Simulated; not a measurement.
# Ca2Pd4, PBE0: a self-consistent calculation at fixed positions

Program: an electronic-structure code (development build), plane waves with its own PAW datasets. The cell is a known structure type with other elements put in, at an estimated volume. It was generated, and needn't be a real material.

## Input

Lengths are in Å, energies in eV and positions fractional. Keys for the starting density, mixing and convergence are left out.

```yaml
crystal:
  lattice:
    - [3.945651, 0.0, 0.0]
    - [1.972825, -7.16929, 0.0]
    - [0.0, 0.0, -3.874836]
  atoms:
    - { symbol: Ca, position: [0.0974, 0.8052, 0.75] }
    - { symbol: Ca, position: [0.9026, 0.1948, 0.25] }
    - { symbol: Pd, position: [0.4342, 0.1316, 0.75], spin: 1.0 }
    - { symbol: Pd, position: [0.5658, 0.8684, 0.25], spin: 1.0 }
    - { symbol: Pd, position: [0.7449, 0.5102, 0.75], spin: 1.0 }
    - { symbol: Pd, position: [0.2551, 0.4898, 0.25], spin: 1.0 }
kpoints:
  mp_grid: { grid: [3, 2, 3], shift: [0, 0, 0] }
magnetization:
  spin_polarized: true
scf:
  occupations: { method: fermi_dirac, width: 0.084 }
hamiltonian:
  pseudopotentials: { kind: paw }
  xc: pbe0
basis:
  ecutwfc: 420
```

## Result

The hybrid ran on the mesh above. Its free energy and density were then corrected to a 5×3×5 mesh, by adding the change that a PBE run showed between the two meshes.

- Free energy: -31537.7584 eV per cell, -5256.2931 eV per atom (its zero depends on the PAW datasets)
- Valence electrons: 92
- k-points at the start of the run: 8
- Spin: collinear
- Total spin moment of the cell: about -0.1 μB

Electrons near each atom are the smooth valence density's integral over a sphere (radii in Å: Ca 1.40, Pd 1.40). The spheres may overlap, only waves up to 11 Å⁻¹ are summed, and the values aren't ionic charges. The spin moments are the program's own, from other spheres that don't overlap.

| Atom | Electrons | Spin moment, μB |
|---|---|---|
| Ca 1 | 8.65 | -0.01 |
| Ca 2 | 8.65 | -0.01 |
| Pd 3 | 17.40 | 0.00 |
| Pd 4 | 17.40 | 0.00 |
| Pd 5 | 17.29 | -0.01 |
| Pd 6 | 17.29 | -0.01 |

Long-wave Fourier components of the smooth valence density, as its integral over the cell times exp(-iG·r), in electrons:

| h k l | d, Å | Re | Im |
|---|---|---|---|
| 0 1 0 | 7.169 | -4.76 | 0.00 |
| 1 1 0 | 3.804 | -15.1 | 0.00 |
| 1 0 0 | 3.804 | -15.1 | 0.00 |
| 0 2 0 | 3.585 | 14.3 | 0.00 |
| 0 1 1 | 3.409 | 5.54 | 0.00 |
| 0 1 -1 | 3.409 | -5.54 | 0.00 |
| 1 2 0 | 3.043 | -8.48 | 0.00 |
| 1 -1 0 | 3.043 | -8.48 | 0.00 |
| 1 0 1 | 2.715 | -6.92 | 0.00 |
| 1 0 -1 | 2.715 | 6.92 | 0.00 |
| 1 1 1 | 2.715 | 6.93 | 0.00 |
| 1 1 -1 | 2.715 | -6.93 | 0.00 |
| 0 2 1 | 2.631 | 17.0 | 0.00 |
| 0 2 -1 | 2.631 | -17.0 | 0.00 |

This state isn't known to be the ground state.
